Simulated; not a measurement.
# W2Zn2O8, r2SCAN: a self-consistent calculation at fixed positions

Program: an electronic-structure code (development build), plane waves with its own PAW datasets. The cell is strained, with displaced atoms. It was generated, and needn't be a real material.

## Input

Lengths are in Å, energies in eV and positions fractional. Keys for the starting density, mixing and convergence are left out.

```yaml
crystal:
  lattice:
    - [4.691685, 0.060716, -0.045567]
    - [0.074035, 5.817773, 0.057647]
    - [-0.100786, 0.048984, 5.014534]
  atoms:
    - { symbol: W, position: [0.985645, 0.179006, 0.254901] }
    - { symbol: W, position: [0.997196, 0.822214, 0.742269] }
    - { symbol: Zn, position: [0.496217, 0.675384, 0.250693] }
    - { symbol: Zn, position: [0.519688, 0.313538, 0.734535] }
    - { symbol: O, position: [0.209774, 0.104773, 0.935806] }
    - { symbol: O, position: [0.790096, 0.101635, 0.582638] }
    - { symbol: O, position: [0.788068, 0.895827, 0.055731] }
    - { symbol: O, position: [0.215936, 0.89771, 0.435427] }
    - { symbol: O, position: [0.25474, 0.376141, 0.395681] }
    - { symbol: O, position: [0.737419, 0.388998, 0.097946] }
    - { symbol: O, position: [0.731727, 0.627175, 0.599706] }
    - { symbol: O, position: [0.264804, 0.616437, 0.912363] }
kpoints:
  mp_grid: { grid: [4, 3, 4], shift: [0.0, 0.0, 0.0] }
magnetization:
  spin_polarized: false
scf:
  occupations: { method: tetrahedron }
  lower_state_search: "off"
hamiltonian:
  pseudopotentials: { kind: paw }
  xc: r2scan
basis:
  ecutwfc: 500
```

## Result

- Free energy: -31998.6233 eV per cell, -2666.5519 eV per atom (its zero depends on the PAW datasets)
- Valence electrons: 100
- k-points at the start of the run: 26
- Spin: not polarised

Electrons near each atom are the smooth valence density's integral over a sphere (radii in Å: W 1.40, Zn 1.40, O 0.95). The spheres may overlap, only waves up to 11 Å⁻¹ are summed, and the values aren't ionic charges.

| Atom | Electrons |
|---|---|
| W 1 | 13.14 |
| W 2 | 13.23 |
| Zn 3 | 11.41 |
| Zn 4 | 11.39 |
| O 5 | 5.73 |
| O 6 | 5.86 |
| O 7 | 5.78 |
| O 8 | 5.81 |
| O 9 | 5.74 |
| O 10 | 5.78 |
| O 11 | 5.77 |
| O 12 | 5.72 |

Long-wave Fourier components of the smooth valence density, as its integral over the cell times exp(-iG·r), in electrons:

| h k l | d, Å | Re | Im |
|---|---|---|---|
| 0 1 0 | 5.815 | 2.35 | -0.09 |
| 0 0 1 | 5.013 | -1.03 | 0.36 |
| 1 0 0 | 4.689 | 3.64 | 1.94 |
| 0 1 1 | 3.835 | -2.36 | 2.32 |
| 0 1 -1 | 3.760 | 1.48 | -1.03 |
| 1 1 0 | 3.698 | 21.1 | -0.29 |
| 1 -1 0 | 3.604 | 18.6 | 0.34 |
| 1 0 -1 | 3.477 | 2.26 | -0.15 |
| 1 0 1 | 3.374 | -1.59 | 0.15 |
| 1 1 -1 | 2.991 | 25.9 | -0.28 |
| 1 -1 -1 | 2.977 | -26.7 | 1.27 |
| 1 1 1 | 2.960 | -25.8 | -0.26 |
| 0 2 0 | 2.908 | -13.3 | -0.72 |
| 1 -1 1 | 2.878 | 24.9 | 0.64 |

This state isn't known to be the ground state.
